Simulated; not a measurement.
# CsCd4As3, r2SCAN: a self-consistent calculation at fixed positions

Program: an electronic-structure code (development build), plane waves with its own PAW datasets. The cell is disordered. It was generated, and needn't be a real material.

## Input

Lengths are in Å, energies in eV and positions fractional. Keys for the starting density, mixing and convergence are left out.

```yaml
crystal:
  lattice:
    - [6.704955, -0.220374, 0.866576]
    - [0.831371, 5.560733, -0.369747]
    - [-0.542401, -0.79833, 6.009398]
  atoms:
    - { symbol: Cs, position: [0.072737, 0.866552, 0.505194] }
    - { symbol: Cd, position: [0.203695, 0.416663, 0.85398] }
    - { symbol: Cd, position: [0.568729, 0.557362, 0.359129] }
    - { symbol: Cd, position: [0.485041, 0.782785, 0.843538] }
    - { symbol: Cd, position: [0.70884, 0.217908, 0.928598] }
    - { symbol: As, position: [0.573453, 0.063453, 0.49905] }
    - { symbol: As, position: [0.339418, 0.180737, 0.191144] }
    - { symbol: As, position: [0.867846, 0.75918, 0.995555] }
kpoints:
  mp_grid: { grid: [3, 4, 3], shift: [0.5, 0.0, 0.5] }
magnetization:
  spin_polarized: false
scf:
  occupations: { method: fermi_dirac }
  lower_state_search: "off"
hamiltonian:
  pseudopotentials: { kind: paw }
  xc: r2scan
basis:
  ecutwfc: 500
```

## Result

- Free energy: -53351.6610 eV per cell, -6668.9576 eV per atom (its zero depends on the PAW datasets)
- Energy extrapolated to zero smearing: -53351.6036 eV per cell
- Valence electrons: 134
- k-points at the start of the run: 19
- Spin: not polarised

Electrons near each atom are the smooth valence density's integral over a sphere (radii in Å: Cs 1.40, Cd 1.40, As 1.40). The spheres may overlap, only waves up to 11 Å⁻¹ are summed, and the values aren't ionic charges.

| Atom | Electrons |
|---|---|
| Cs 1 | 6.72 |
| Cd 2 | 18.64 |
| Cd 3 | 18.65 |
| Cd 4 | 18.72 |
| Cd 5 | 18.66 |
| As 6 | 13.92 |
| As 7 | 13.96 |
| As 8 | 13.89 |

Long-wave Fourier components of the smooth valence density, as its integral over the cell times exp(-iG·r), in electrons:

| h k l | d, Å | Re | Im |
|---|---|---|---|
| 1 0 0 | 6.712 | -38.1 | 7.63 |
| 0 0 1 | 5.941 | 23.8 | 10.9 |
| 0 1 0 | 5.474 | -1.84 | -1.77 |
| 1 0 1 | 4.602 | 14.1 | 8.18 |
| 0 1 -1 | 4.537 | -0.05 | -5.09 |
| 1 1 0 | 4.509 | -11.6 | 12.3 |
| 1 0 -1 | 4.309 | 9.37 | -4.58 |
| 1 -1 0 | 4.018 | 4.09 | 7.20 |
| 1 1 -1 | 3.842 | -5.00 | 11.5 |
| 1 -1 1 | 3.680 | -35.0 | -15.1 |
| 0 1 1 | 3.656 | -11.3 | -4.24 |
| 1 1 1 | 3.384 | -15.5 | 7.10 |
| 2 0 0 | 3.356 | 2.05 | -14.2 |
| 1 -1 -1 | 3.061 | 27.4 | 30.2 |

This state isn't known to be the ground state.
